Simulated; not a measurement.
# Fe2Cr4S8, a composed functional: a self-consistent calculation at fixed positions

Program: an electronic-structure code (development build), plane waves with its own PAW datasets. The cell is strained, with displaced atoms. It was generated, and needn't be a real material.

## Input

Lengths are in Å, energies in eV and positions fractional. Keys for the starting density, mixing and convergence are left out.

```yaml
crystal:
  lattice:
    - [0.003989, 5.050563, 5.050028]
    - [5.053011, -0.001108, 5.055125]
    - [5.048385, 5.051034, 0.003518]
  atoms:
    - { symbol: Fe, position: [0.995844, 0.004407, 0.996003] }
    - { symbol: Fe, position: [0.254255, 0.248459, 0.250576] }
    - { symbol: Cr, position: [0.627846, 0.634919, 0.622618] }
    - { symbol: Cr, position: [0.126574, 0.607259, 0.636184] }
    - { symbol: Cr, position: [0.624229, 0.633168, 0.120384] }
    - { symbol: Cr, position: [0.629116, 0.131272, 0.62706] }
    - { symbol: S, position: [0.387319, 0.384724, 0.385901] }
    - { symbol: S, position: [0.417422, 0.848341, 0.870048] }
    - { symbol: S, position: [0.387032, 0.386159, 0.850812] }
    - { symbol: S, position: [0.87116, 0.402439, 0.865599] }
    - { symbol: S, position: [0.837719, 0.384961, 0.39333] }
    - { symbol: S, position: [0.873843, 0.857138, 0.860747] }
    - { symbol: S, position: [0.38939, 0.845582, 0.377844] }
    - { symbol: S, position: [0.880729, 0.86003, 0.397362] }
kpoints:
  mp_grid: { grid: [3, 3, 3], shift: [0.0, 0.0, 0.0] }
magnetization:
  spin_polarized: false
scf:
  occupations: { method: fermi_dirac }
  lower_state_search: "off"
hamiltonian:
  pseudopotentials: { kind: paw }
  xc: { exchange: { pbe: 0.53, b88: 0.47 }, correlation: pbe }
basis:
  ecutwfc: 420
```

## Result

- Free energy: -29722.3692 eV per cell, -2123.0264 eV per atom (its zero depends on the PAW datasets)
- Energy extrapolated to zero smearing: -29721.8887 eV per cell
- Valence electrons: 136
- k-points at the start of the run: 14
- Spin: not polarised

Electrons near each atom are the smooth valence density's integral over a sphere (radii in Å: Fe 1.40, Cr 1.40, S 1.32). The spheres may overlap, only waves up to 11 Å⁻¹ are summed, and the values aren't ionic charges.

| Atom | Electrons |
|---|---|
| Fe 1 | 15.46 |
| Fe 2 | 15.47 |
| Cr 3 | 13.38 |
| Cr 4 | 13.42 |
| Cr 5 | 13.45 |
| Cr 6 | 13.33 |
| S 7 | 5.38 |
| S 8 | 5.40 |
| S 9 | 5.38 |
| S 10 | 5.41 |
| S 11 | 5.38 |
| S 12 | 5.40 |
| S 13 | 5.36 |
| S 14 | 5.35 |

Long-wave Fourier components of the smooth valence density, as its integral over the cell times exp(-iG·r), in electrons:

| h k l | d, Å | Re | Im |
|---|---|---|---|
| 0 1 0 | 5.836 | -6.34 | 5.30 |
| 1 1 1 | 5.834 | -5.41 | -5.36 |
| 0 0 1 | 5.829 | -4.49 | 6.48 |
| 1 0 0 | 5.828 | -5.60 | 6.20 |
| 1 0 1 | 5.051 | -0.59 | 1.23 |
| 1 1 0 | 5.051 | -1.37 | 0.21 |
| 0 1 1 | 5.049 | 0.80 | -0.30 |
| 1 2 1 | 3.574 | 25.3 | 3.10 |
| 0 1 -1 | 3.572 | 24.9 | 2.51 |
| 1 -1 0 | 3.571 | 25.4 | 2.21 |
| 2 1 1 | 3.571 | 25.2 | -1.09 |
| 1 1 2 | 3.571 | 25.1 | -0.74 |
| 1 0 -1 | 3.568 | 25.2 | -1.57 |
| 1 2 0 | 3.047 | 28.2 | 20.3 |

This state isn't known to be the ground state.
